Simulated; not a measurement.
# Pb2Sb2O4Cl2, PBE: a self-consistent calculation at fixed positions

Program: an electronic-structure code (development build), plane waves with its own PAW datasets. The cell matches entry 9010005 of the Crystallography Open Database, at 0.982 times its volume per atom.

## Input

Lengths are in Å, energies in eV and positions fractional. Keys for the starting density, mixing and convergence are left out.

```yaml
crystal:
  lattice:
    - [5.568297, 0.0, 0.0]
    - [2.784149, -6.08458, 0.0]
    - [0.0, 0.0, -5.414257]
  atoms:
    - { symbol: Pb, position: [0.3812, 0.2376, 0.75] }
    - { symbol: Pb, position: [0.6188, 0.7624, 0.25] }
    - { symbol: Sb, position: [0.0795, 0.841, 0.75] }
    - { symbol: Sb, position: [0.9205, 0.159, 0.25] }
    - { symbol: O, position: [0.2183, 0.0, 0.0] }
    - { symbol: O, position: [0.7817, 0.0, 0.5] }
    - { symbol: O, position: [0.7817, 0.0, 0.0] }
    - { symbol: O, position: [0.2183, 0.0, 0.5] }
    - { symbol: Cl, position: [0.7458, 0.5084, 0.75] }
    - { symbol: Cl, position: [0.2542, 0.4916, 0.25] }
kpoints:
  mp_grid: { grid: [4, 3, 4], shift: [0.0, 0.0, 0.0] }
magnetization:
  spin_polarized: false
scf:
  occupations: { method: gaussian, width: 0.0364 }
  lower_state_search: "off"
hamiltonian:
  pseudopotentials: { kind: paw }
  xc: pbe
basis:
  ecutwfc: 420
```

## Result

- Free energy: -41213.1363 eV per cell, -4121.3136 eV per atom (its zero depends on the PAW datasets)
- Energy extrapolated to zero smearing: -41213.1363 eV per cell
- Valence electrons: 96
- k-points at the start of the run: 21
- Spin: not polarised

Electrons near each atom are the smooth valence density's integral over a sphere (radii in Å: Pb 1.40, Sb 1.40, O 0.95, Cl 1.28). The spheres may overlap, only waves up to 11 Å⁻¹ are summed, and the values aren't ionic charges.

| Atom | Electrons |
|---|---|
| Pb 1 | 11.80 |
| Pb 2 | 11.80 |
| Sb 3 | 13.36 |
| Sb 4 | 13.36 |
| O 5 | 5.73 |
| O 6 | 5.73 |
| O 7 | 5.73 |
| O 8 | 5.73 |
| Cl 9 | 6.20 |
| Cl 10 | 6.20 |

Long-wave Fourier components of the smooth valence density, as its integral over the cell times exp(-iG·r), in electrons:

| h k l | d, Å | Re | Im |
|---|---|---|---|
| 0 1 0 | 6.085 | 26.0 | 0.00 |
| 1 0 0 | 5.063 | 9.15 | 0.00 |
| 1 1 0 | 5.063 | 9.15 | 0.00 |
| 0 1 1 | 4.045 | 0.34 | 0.00 |
| 0 1 -1 | 4.045 | -0.34 | 0.00 |
| 1 0 1 | 3.698 | 13.0 | 0.00 |
| 1 0 -1 | 3.698 | -13.0 | 0.00 |
| 1 1 1 | 3.698 | -13.0 | 0.00 |
| 1 1 -1 | 3.698 | 13.0 | 0.00 |
| 1 -1 0 | 3.279 | 15.5 | 0.00 |
| 1 2 0 | 3.279 | 15.5 | 0.00 |
| 0 2 0 | 3.042 | 2.88 | 0.00 |
| 1 -1 1 | 2.804 | 33.8 | 0.00 |
| 1 -1 -1 | 2.804 | -33.8 | 0.00 |

This state isn't known to be the ground state.
